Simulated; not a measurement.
# Sr2CuO3, HSE06: a self-consistent calculation at fixed positions

Program: an electronic-structure code (development build), plane waves with its own PAW datasets. The cell matches entry 2002247 of the Crystallography Open Database, at 1.031 times its volume per atom.

## Input

Lengths are in Å, energies in eV and positions fractional. Keys for the starting density, mixing and convergence are left out.

```yaml
crystal:
  lattice:
    - [-6.40968596, 1.97625248, 1.7605419]
    - [6.40968596, -1.97625248, 1.7605419]
    - [6.40968596, 1.97625248, -1.7605419]
  atoms:
    - { symbol: Sr, position: [0.5, 0.3524, 0.8524], spin: 0.0 }
    - { symbol: Sr, position: [0.5, 0.6476, 0.1476], spin: 0.0 }
    - { symbol: Cu, position: [0.5, 0.0, 0.5], spin: 1.0 }
    - { symbol: O, position: [0.5, 0.154, 0.654], spin: 0.0 }
    - { symbol: O, position: [0.5, 0.846, 0.346], spin: 0.0 }
    - { symbol: O, position: [0.0, 0.0, 0.0], spin: 0.0 }
kpoints:
  mp_grid: { grid: [7, 5, 5], shift: [0, 0, 0] }
magnetization:
  spin_polarized: true
scf:
  occupations: { method: fermi_dirac, width: 0.0249 }
hamiltonian:
  pseudopotentials: { kind: paw }
  xc: hse06
basis:
  ecutwfc: 420
```

## Result

- Free energy: -15424.3942 eV per cell, -2570.7324 eV per atom (its zero depends on the PAW datasets)
- Energy extrapolated to zero smearing: -15424.3942 eV per cell
- Valence electrons: 57
- k-points at the start of the run: 88
- Spin: collinear
- Total spin moment of the cell: about -1.0 μB

Electrons near each atom are the smooth valence density's integral over a sphere (radii in Å: Sr 1.40, Cu 1.40, O 0.95). The spheres may overlap, only waves up to 11 Å⁻¹ are summed, and the values aren't ionic charges. The spin moments are the program's own, from other spheres that don't overlap.

| Atom | Electrons | Spin moment, μB |
|---|---|---|
| Sr 1 | 8.10 | 0.00 |
| Sr 2 | 8.10 | 0.00 |
| Cu 3 | 18.93 | -0.69 |
| O 4 | 5.67 | -0.09 |
| O 5 | 5.67 | -0.09 |
| O 6 | 5.72 | -0.14 |

Long-wave Fourier components of the smooth valence density, as its integral over the cell times exp(-iG·r), in electrons:

| h k l | d, Å | Re | Im |
|---|---|---|---|
| 1 -1 -1 | 6.410 | 14.7 | 0.00 |
| 0 0 1 | 3.777 | -9.32 | 0.00 |
| 1 -1 0 | 3.777 | -9.32 | 0.00 |
| 1 0 -1 | 3.395 | 19.3 | 0.00 |
| 0 1 0 | 3.395 | 19.3 | 0.00 |
| 2 -2 -2 | 3.205 | 3.82 | 0.00 |
| 1 -1 -2 | 2.902 | -9.35 | 0.00 |
| 2 -2 -1 | 2.902 | -9.35 | 0.00 |
| 2 -1 -2 | 2.717 | 17.4 | 0.00 |
| 1 -2 -1 | 2.717 | 17.4 | 0.00 |
| 1 0 0 | 2.629 | -25.6 | 0.00 |
| 0 1 -1 | 2.629 | -25.6 | 0.00 |
| 1 0 -2 | 2.433 | -4.40 | 0.00 |
| 2 -1 -1 | 2.433 | -4.40 | 0.00 |

This state isn't known to be the ground state.
